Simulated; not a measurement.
# GeSiF6, Hartree-Fock: a self-consistent calculation at fixed positions

Program: an electronic-structure code (development build), plane waves with its own PAW datasets. The cell is a known structure type with other elements put in, then strained and with its atoms displaced. It was generated, and needn't be a real material.

## Input

Lengths are in Å, energies in eV and positions fractional. Keys for the starting density, mixing and convergence are left out.

```yaml
crystal:
  lattice:
    - [4.580182, -0.019362, -0.009277]
    - [-0.658198, 4.538238, 0.006199]
    - [-0.644981, -0.727854, 4.423542]
  atoms:
    - { symbol: Ge, position: [0.978809, 0.975346, 0.973575] }
    - { symbol: Si, position: [0.480188, 0.481835, 0.50601] }
    - { symbol: F, position: [0.738489, 0.760093, 0.096559] }
    - { symbol: F, position: [0.076538, 0.769455, 0.745579] }
    - { symbol: F, position: [0.743536, 0.085847, 0.725654] }
    - { symbol: F, position: [0.253985, 0.246007, 0.892568] }
    - { symbol: F, position: [0.232616, 0.92685, 0.244046] }
    - { symbol: F, position: [0.917685, 0.268553, 0.304967] }
kpoints:
  mp_grid: { grid: [3, 2, 3], shift: [0, 0, 0] }
magnetization:
  spin_polarized: false
scf:
  occupations: { method: cold, width: 0.0105 }
hamiltonian:
  pseudopotentials: { kind: paw }
  xc: hf
basis:
  ecutwfc: 420
```

## Result

The hybrid ran on the mesh above. Its free energy and density were then corrected to a 4×4×4 mesh, by adding the change that a PBE run showed between the two meshes.

- Free energy: -9674.3969 eV per cell, -1209.2996 eV per atom (its zero depends on the PAW datasets)
- Valence electrons: 60
- k-points at the start of the run: 10
- Spin: not polarised

Electrons near each atom are the smooth valence density's integral over a sphere (radii in Å: Ge 1.40, Si 1.40, F 0.96). The spheres may overlap, only waves up to 11 Å⁻¹ are summed, and the values aren't ionic charges.

| Atom | Electrons |
|---|---|
| Ge 1 | 19.20 |
| Si 2 | 1.96 |
| F 3 | 7.04 |
| F 4 | 7.18 |
| F 5 | 7.00 |
| F 6 | 6.93 |
| F 7 | 7.01 |
| F 8 | 6.86 |

Long-wave Fourier components of the smooth valence density, as its integral over the cell times exp(-iG·r), in electrons:

| h k l | d, Å | Re | Im |
|---|---|---|---|
| 0 1 0 | 4.476 | 21.1 | 1.03 |
| 1 0 0 | 4.466 | 20.4 | 1.49 |
| 0 0 1 | 4.423 | 16.4 | 2.48 |
| 1 -1 0 | 3.472 | 11.9 | -1.07 |
| 1 0 -1 | 3.444 | 7.80 | -1.65 |
| 0 1 -1 | 3.437 | 9.76 | 1.67 |
| 1 1 0 | 2.922 | 9.37 | 2.35 |
| 0 1 1 | 2.918 | 10.7 | 6.30 |
| 1 0 1 | 2.909 | 8.10 | 0.76 |
| 1 -1 -1 | 2.737 | 18.0 | -3.95 |
| 1 -1 1 | 2.725 | 18.3 | -0.14 |
| 1 1 -1 | 2.722 | 16.8 | 1.22 |
| 0 2 0 | 2.238 | -5.13 | 4.64 |
| 2 0 0 | 2.233 | -5.15 | 0.48 |

This state isn't known to be the ground state.
